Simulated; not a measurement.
# Zn2Cu2F8, a composed functional: a self-consistent calculation at fixed positions

Program: an electronic-structure code (development build), plane waves with its own PAW datasets. The cell is a known structure type with other elements put in, then strained and with its atoms displaced. It was generated, and needn't be a real material.

## Input

Lengths are in Å, energies in eV and positions fractional. Keys for the starting density, mixing and convergence are left out.

```yaml
crystal:
  lattice:
    - [-0.035205, 5.335306, -0.049744]
    - [5.071526, -0.035205, -0.115666]
    - [2.630179, 2.698226, -5.076664]
  atoms:
    - { symbol: Zn, position: [0.228321, 0.251069, 0.489992] }
    - { symbol: Zn, position: [0.768436, 0.728797, 0.505616] }
    - { symbol: Cu, position: [0.484092, 0.986088, 0.004662] }
    - { symbol: Cu, position: [0.991322, 0.50038, 0.015463] }
    - { symbol: F, position: [0.826567, 0.286206, 0.766223] }
    - { symbol: F, position: [0.29097, 0.442553, 0.745425] }
    - { symbol: F, position: [0.45032, 0.930373, 0.768277] }
    - { symbol: F, position: [0.94436, 0.795541, 0.751646] }
    - { symbol: F, position: [0.675615, 0.518651, 0.2486] }
    - { symbol: F, position: [0.178932, 0.705877, 0.253435] }
    - { symbol: F, position: [0.068541, 0.186893, 0.250672] }
    - { symbol: F, position: [0.5278, 0.047842, 0.257579] }
kpoints:
  mp_grid: { grid: [4, 4, 4], shift: [0.0, 0.5, 0.0] }
magnetization:
  spin_polarized: false
scf:
  occupations: { method: cold, width: 0.018 }
  lower_state_search: "off"
hamiltonian:
  pseudopotentials: { kind: paw }
  xc: { exchange: { rpw86: 0.21, slater: 0.79 }, correlation: pbe }
basis:
  ecutwfc: 420
```

## Result

- Free energy: -25909.2796 eV per cell, -2159.1066 eV per atom (its zero depends on the PAW datasets)
- Energy extrapolated to zero smearing: -25909.2796 eV per cell
- Valence electrons: 118
- k-points at the start of the run: 32
- Spin: not polarised

Electrons near each atom are the smooth valence density's integral over a sphere (radii in Å: Zn 1.40, Cu 1.40, F 0.96). The spheres may overlap, only waves up to 11 Å⁻¹ are summed, and the values aren't ionic charges.

| Atom | Electrons |
|---|---|
| Zn 1 | 10.92 |
| Zn 2 | 10.76 |
| Cu 3 | 20.18 |
| Cu 4 | 19.78 |
| F 5 | 6.66 |
| F 6 | 6.62 |
| F 7 | 6.71 |
| F 8 | 6.68 |
| F 9 | 6.71 |
| F 10 | 6.75 |
| F 11 | 6.68 |
| F 12 | 6.65 |

Long-wave Fourier components of the smooth valence density, as its integral over the cell times exp(-iG·r), in electrons:

| h k l | d, Å | Re | Im |
|---|---|---|---|
| 0 0 1 | 4.989 | 14.3 | -2.43 |
| 1 0 1 | 4.743 | -4.79 | 0.64 |
| 1 0 0 | 4.667 | 3.15 | -2.64 |
| 0 1 1 | 4.603 | -0.45 | 2.09 |
| 0 1 0 | 4.438 | -0.78 | 0.82 |
| 1 -1 0 | 3.700 | -22.1 | -2.41 |
| 1 1 1 | 3.648 | -21.5 | -3.19 |
| 1 1 2 | 3.012 | -43.8 | -1.15 |
| 1 -1 -1 | 3.000 | -41.3 | -1.22 |
| 1 -1 1 | 2.945 | -49.8 | 1.02 |
| 1 1 0 | 2.882 | -44.1 | -5.41 |
| 1 0 2 | 2.847 | 2.23 | -1.61 |
| 0 1 2 | 2.841 | 0.58 | 5.30 |
| 1 0 -1 | 2.798 | -0.31 | -0.64 |

This state isn't known to be the ground state.
